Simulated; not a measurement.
# Ga3LaPd2, PBE: a self-consistent calculation at fixed positions

Program: an electronic-structure code (development build), plane waves with its own PAW datasets. The cell is disordered. It was generated, and needn't be a real material.

## Input

Lengths are in Å, energies in eV and positions fractional. Keys for the starting density, mixing and convergence are left out.

```yaml
crystal:
  lattice:
    - [4.095903, -0.322297, -0.102822]
    - [0.237761, 5.782965, -0.218381]
    - [-0.311297, 1.192549, 4.81369]
  atoms:
    - { symbol: Ga, position: [0.562159, 0.135596, 0.654722] }
    - { symbol: Ga, position: [0.307529, 0.274422, 0.008428] }
    - { symbol: Ga, position: [0.053658, 0.913664, 0.665518] }
    - { symbol: La, position: [0.502248, 0.76042, 0.313583] }
    - { symbol: Pd, position: [0.806845, 0.530736, 0.902029] }
    - { symbol: Pd, position: [0.030342, 0.343373, 0.413846] }
kpoints:
  mp_grid: { grid: [5, 3, 4], shift: [0.0, 0.5, 0.0] }
magnetization:
  spin_polarized: false
scf:
  occupations: { method: cold, width: 0.2692 }
  lower_state_search: "off"
hamiltonian:
  pseudopotentials: { kind: paw }
  xc: pbe
basis:
  ecutwfc: 420
```

## Result

- Free energy: -31547.0227 eV per cell, -5257.8371 eV per atom (its zero depends on the PAW datasets)
- Energy extrapolated to zero smearing: -31547.0211 eV per cell
- Valence electrons: 86
- k-points at the start of the run: 31
- Spin: not polarised

Electrons near each atom are the smooth valence density's integral over a sphere (radii in Å: Ga 1.40, La 1.40, Pd 1.40). The spheres may overlap, only waves up to 11 Å⁻¹ are summed, and the values aren't ionic charges.

| Atom | Electrons |
|---|---|
| Ga 1 | 12.37 |
| Ga 2 | 12.19 |
| Ga 3 | 12.33 |
| La 4 | 8.27 |
| Pd 5 | 17.41 |
| Pd 6 | 17.48 |

Long-wave Fourier components of the smooth valence density, as its integral over the cell times exp(-iG·r), in electrons:

| h k l | d, Å | Re | Im |
|---|---|---|---|
| 0 1 0 | 5.674 | -8.09 | -16.3 |
| 0 0 1 | 4.843 | -4.23 | 12.5 |
| 0 1 1 | 4.107 | -15.6 | 10.5 |
| 1 0 0 | 4.086 | 9.21 | 1.37 |
| 0 1 -1 | 3.369 | -12.2 | -7.43 |
| 1 -1 0 | 3.341 | -0.29 | -9.77 |
| 1 1 0 | 3.292 | -17.7 | -8.48 |
| 1 0 -1 | 3.290 | 0.57 | 1.15 |
| 1 -1 -1 | 3.047 | -12.4 | -15.6 |
| 1 0 1 | 2.979 | -15.8 | 2.53 |
| 0 2 0 | 2.837 | -3.02 | 8.20 |
| 1 1 1 | 2.767 | -18.1 | 5.41 |
| 0 2 1 | 2.691 | 11.6 | 5.34 |
| 1 1 -1 | 2.680 | 1.48 | -7.03 |

This state isn't known to be the ground state.
